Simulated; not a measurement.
# F6VHf, PBE with spin-orbit coupling: a self-consistent calculation at fixed positions

Program: an electronic-structure code (development build), plane waves with its own PAW datasets. The cell is strained, with displaced atoms. It was generated, and needn't be a real material.

## Input

Lengths are in Å, energies in eV and positions fractional. Keys for the starting density, mixing and convergence are left out.

```yaml
crystal:
  lattice:
    - [-0.073788, 4.296456, 4.188808]
    - [4.112712, 0.128902, 3.986118]
    - [4.012166, 3.99322, 0.229448]
  atoms:
    - { symbol: F, position: [0.254584, 0.246712, 0.76736] }
    - { symbol: F, position: [0.716731, 0.765176, 0.286162] }
    - { symbol: F, position: [0.765184, 0.235308, 0.235498] }
    - { symbol: F, position: [0.258793, 0.732919, 0.764328] }
    - { symbol: F, position: [0.233772, 0.767965, 0.236576] }
    - { symbol: F, position: [0.781899, 0.23376, 0.75514] }
    - { symbol: V, position: [0.497045, 0.483736, 0.499217], spin: 2, spin_axis: [-0.07255, -0.99736, -0.00015] }
    - { symbol: Hf, position: [0.980731, 0.020935, 0.014005] }
kpoints:
  mp_grid: { grid: [4, 4, 4], shift: [0.5, 0.0, 0.0] }
magnetization:
  noncollinear: true
  spin_orbit: true
scf:
  occupations: { method: cold, width: 0.0918 }
hamiltonian:
  pseudopotentials: { kind: paw_fr }
  xc: pbe
basis:
  ecutwfc: 420
```

## Result

- Free energy: -23511.0917 eV per cell, -2938.8865 eV per atom (its zero depends on the PAW datasets)
- Energy extrapolated to zero smearing: -23511.0917 eV per cell
- Valence electrons: 81
- k-points at the start of the run: 64
- Spin: spinor wavefunctions
- Total spin moment of the cell: about (-0.2, -3.0, 0.0) μB

Electrons near each atom are the smooth valence density's integral over a sphere (radii in Å: F 0.96, V 1.40, Hf 1.40). The spheres may overlap, only waves up to 11 Å⁻¹ are summed, and the values aren't ionic charges. The spin moments are the program's own, under a smooth weight round each atom that overlaps its neighbours', so an atom can show some of a neighbour's spin and they needn't add up to the total.

| Atom | Electrons | Spin moment (x, y, z), μB |
|---|---|---|
| F 1 | 6.80 | -0.01, -0.20, 0.00 |
| F 2 | 6.76 | -0.01, -0.13, 0.00 |
| F 3 | 6.88 | -0.01, -0.10, 0.00 |
| F 4 | 6.71 | -0.01, -0.09, 0.00 |
| F 5 | 6.77 | -0.01, -0.08, 0.00 |
| F 6 | 6.81 | 0.00, -0.06, 0.00 |
| V 7 | 12.30 | -0.17, -2.38, 0.00 |
| Hf 8 | 25.01 | 0.00, -0.04, 0.00 |

Long-wave Fourier components of the smooth valence density, as its integral over the cell times exp(-iG·r), in electrons:

| h k l | d, Å | Re | Im |
|---|---|---|---|
| 1 0 0 | 4.896 | 11.5 | 2.02 |
| 1 1 1 | 4.784 | 13.0 | -3.31 |
| 0 1 0 | 4.575 | 12.6 | -3.69 |
| 0 0 1 | 4.428 | 11.7 | -1.69 |
| 0 1 1 | 4.096 | 41.6 | -6.86 |
| 1 0 1 | 4.060 | 42.5 | -0.72 |
| 1 1 0 | 3.956 | 41.8 | -0.06 |
| 2 1 1 | 2.998 | 15.0 | 2.17 |
| 1 -1 0 | 2.948 | 14.2 | 7.34 |
| 1 2 1 | 2.860 | 13.8 | -2.08 |
| 1 0 -1 | 2.831 | 14.2 | 0.92 |
| 1 1 2 | 2.823 | 13.5 | -5.24 |
| 0 1 -1 | 2.692 | 13.6 | 0.03 |
| 2 0 1 | 2.550 | 2.03 | 2.40 |

This state isn't known to be the ground state.
